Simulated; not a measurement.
# F6Na2V2, PBE +U: a self-consistent calculation at fixed positions

Program: an electronic-structure code (development build), plane waves with its own PAW datasets. The cell is a known structure type with other elements put in, at an estimated volume. It was generated, and needn't be a real material.

## Input

Lengths are in Å, energies in eV and positions fractional. Keys for the starting density, mixing and convergence are left out.

```yaml
crystal:
  lattice:
    - [3.05951672, 0.0, 0.0]
    - [1.52975836, -5.08458455, 0.0]
    - [0.0, 0.0, -7.4832602]
  atoms:
    - { symbol: F, position: [0.9251, 0.1498, 0.75] }
    - { symbol: F, position: [0.0749, 0.8502, 0.25] }
    - { symbol: F, position: [0.6245, 0.751, 0.9431] }
    - { symbol: F, position: [0.3755, 0.249, 0.4431] }
    - { symbol: F, position: [0.3755, 0.249, 0.0569] }
    - { symbol: F, position: [0.6245, 0.751, 0.5569] }
    - { symbol: Na, position: [0.2558, 0.4884, 0.75] }
    - { symbol: Na, position: [0.7442, 0.5116, 0.25] }
    - { symbol: V, position: [0.0, 0.0, 0.0], spin: 2.0 }
    - { symbol: V, position: [0.0, 0.0, 0.5], spin: -2.0 }
kpoints:
  mp_grid: { grid: [6, 4, 3], shift: [0.5, 0.0, 0.0] }
magnetization:
  spin_polarized: true
scf:
  occupations: { method: fermi_dirac, width: 0.1245 }
hamiltonian:
  pseudopotentials: { kind: paw }
  xc: pbe
  hubbard:
    projectors: atomic
    sites: [{ species: V, l: d, u_eff: 5.16 }]
    double_counting: amf
basis:
  ecutwfc: 420
```

## Result

- Free energy: -13661.9241 eV per cell, -1366.1924 eV per atom (its zero depends on the PAW datasets)
- Energy extrapolated to zero smearing: -13661.9241 eV per cell
- Valence electrons: 86
- k-points at the start of the run: 36
- Spin: collinear
- Total spin moment of the cell: about 0.0 μB

Electrons near each atom are the smooth valence density's integral over a sphere (radii in Å: F 0.96, Na 1.40, V 1.40). The spheres may overlap, only waves up to 11 Å⁻¹ are summed, and the values aren't ionic charges. The spin moments are the program's own, from other spheres that don't overlap.

| Atom | Electrons | Spin moment, μB |
|---|---|---|
| F 1 | 6.78 | 0.00 |
| F 2 | 6.78 | 0.00 |
| F 3 | 6.77 | 0.02 |
| F 4 | 6.77 | -0.02 |
| F 5 | 6.77 | 0.02 |
| F 6 | 6.77 | -0.02 |
| Na 7 | 8.33 | 0.00 |
| Na 8 | 8.33 | 0.00 |
| V 9 | 12.61 | 0.72 |
| V 10 | 12.61 | -0.72 |

Long-wave Fourier components of the smooth valence density, as its integral over the cell times exp(-iG·r), in electrons:

| h k l | d, Å | Re | Im |
|---|---|---|---|
| 0 1 0 | 5.085 | 13.8 | 0.00 |
| 0 1 1 | 4.206 | 2.45 | 0.00 |
| 0 1 -1 | 4.206 | -2.45 | 0.00 |
| 0 0 2 | 3.742 | 10.8 | 0.00 |
| 0 1 2 | 3.014 | 23.7 | 0.00 |
| 0 1 -2 | 3.014 | 23.7 | 0.00 |
| 1 0 0 | 2.930 | 10.3 | 0.00 |
| 1 1 0 | 2.930 | 10.3 | 0.00 |
| 1 0 1 | 2.728 | 2.90 | 0.00 |
| 1 0 -1 | 2.728 | -2.90 | 0.00 |
| 1 1 1 | 2.728 | -2.90 | 0.00 |
| 1 1 -1 | 2.728 | 2.90 | 0.00 |
| 0 2 0 | 2.542 | 4.10 | 0.00 |
| 0 2 1 | 2.407 | 7.21 | 0.00 |

This state isn't known to be the ground state.
